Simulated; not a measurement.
# S4Cu2Sc2, PBE +U: a self-consistent calculation at fixed positions

Program: an electronic-structure code (development build), plane waves with its own PAW datasets. The cell matches entry 1527295 of the Crystallography Open Database, at 1.000 times its volume per atom.

## Input

Lengths are in Å, energies in eV and positions fractional. Keys for the starting density, mixing and convergence are left out.

```yaml
crystal:
  lattice:
    - [1.86688573, 3.2335383, 0.0]
    - [-1.86688573, 3.2335383, 6.0987701]
    - [3.73377147, 0.0, 6.0987701]
  atoms:
    - { symbol: S, position: [0.112, 0.5547, 0.2213] }
    - { symbol: S, position: [0.612, 0.0547, 0.7213] }
    - { symbol: S, position: [0.3729, 0.9604, 0.2938] }
    - { symbol: S, position: [0.8729, 0.4604, 0.7938] }
    - { symbol: Cu, position: [0.2937, 0.373, 0.0396], spin: 1, spin_axis: [0.90292, -0.40608, 0.14087] }
    - { symbol: Cu, position: [0.7937, 0.873, 0.5396], spin: 1, spin_axis: [-0.78272, -0.05559, 0.61989] }
    - { symbol: Sc, position: [0.0, 0.0, 0.0] }
    - { symbol: Sc, position: [0.5, 0.5, 0.5] }
kpoints:
  mp_grid: { grid: [5, 3, 3], shift: [0.5, 0.0, 0.0] }
magnetization:
  noncollinear: true
  spin_orbit: false
scf:
  occupations: { method: fermi_dirac }
hamiltonian:
  pseudopotentials: { kind: paw }
  xc: pbe
  hubbard:
    projectors: all-electron-ortho-atomic
    sites: [{ species: Cu, l: d, u_eff: 3.63 }]
basis:
  ecutwfc: 420
```

## Result

- Free energy: -21139.8551 eV per cell, -2642.4819 eV per atom (its zero depends on the PAW datasets)
- Energy extrapolated to zero smearing: -21139.8549 eV per cell
- Valence electrons: 84
- k-points at the start of the run: 45
- Spin: spinor wavefunctions, with every site's spin moment under 0.01 μB

Electrons near each atom are the smooth valence density's integral over a sphere (radii in Å: S 1.32, Cu 1.40, Sc 1.40). The spheres may overlap, only waves up to 11 Å⁻¹ are summed, and the values aren't ionic charges.

| Atom | Electrons |
|---|---|
| S 1 | 5.49 |
| S 2 | 5.49 |
| S 3 | 5.50 |
| S 4 | 5.50 |
| Cu 5 | 18.75 |
| Cu 6 | 18.75 |
| Sc 7 | 9.55 |
| Sc 8 | 9.55 |

Eigenvalues of the Hubbard occupation matrices (spin and orbital together):

- Cu 5 3d: 0.97 0.97 0.98 0.98 0.98 0.98 0.99 0.99 0.99 0.99
- Cu 6 3d: 0.97 0.97 0.98 0.98 0.98 0.98 0.99 0.99 0.99 0.99

Long-wave Fourier components of the smooth valence density, as its integral over the cell times exp(-iG·r), in electrons:

| h k l | d, Å | Re | Im |
|---|---|---|---|
| 0 1 1 | 6.099 | -10.3 | -18.4 |
| 0 1 -1 | 3.233 | -7.77 | -26.0 |
| 1 0 1 | 3.233 | -7.75 | -26.1 |
| 1 1 0 | 3.233 | -7.75 | 26.1 |
| 0 2 2 | 3.049 | 15.6 | 28.2 |
| 0 0 2 | 2.857 | 28.3 | -12.8 |
| 1 1 2 | 2.857 | 19.2 | 27.7 |
| 0 2 0 | 2.857 | 19.2 | 27.7 |
| 1 -1 0 | 2.857 | 28.3 | 12.8 |
| 1 0 -1 | 2.857 | 19.2 | -27.7 |
| 1 2 1 | 2.857 | 28.3 | -12.8 |
| 0 1 3 | 2.219 | -13.7 | -1.61 |
| 1 2 3 | 2.219 | 26.0 | -21.3 |
| 0 3 1 | 2.219 | 26.0 | -21.3 |

This state isn't known to be the ground state.
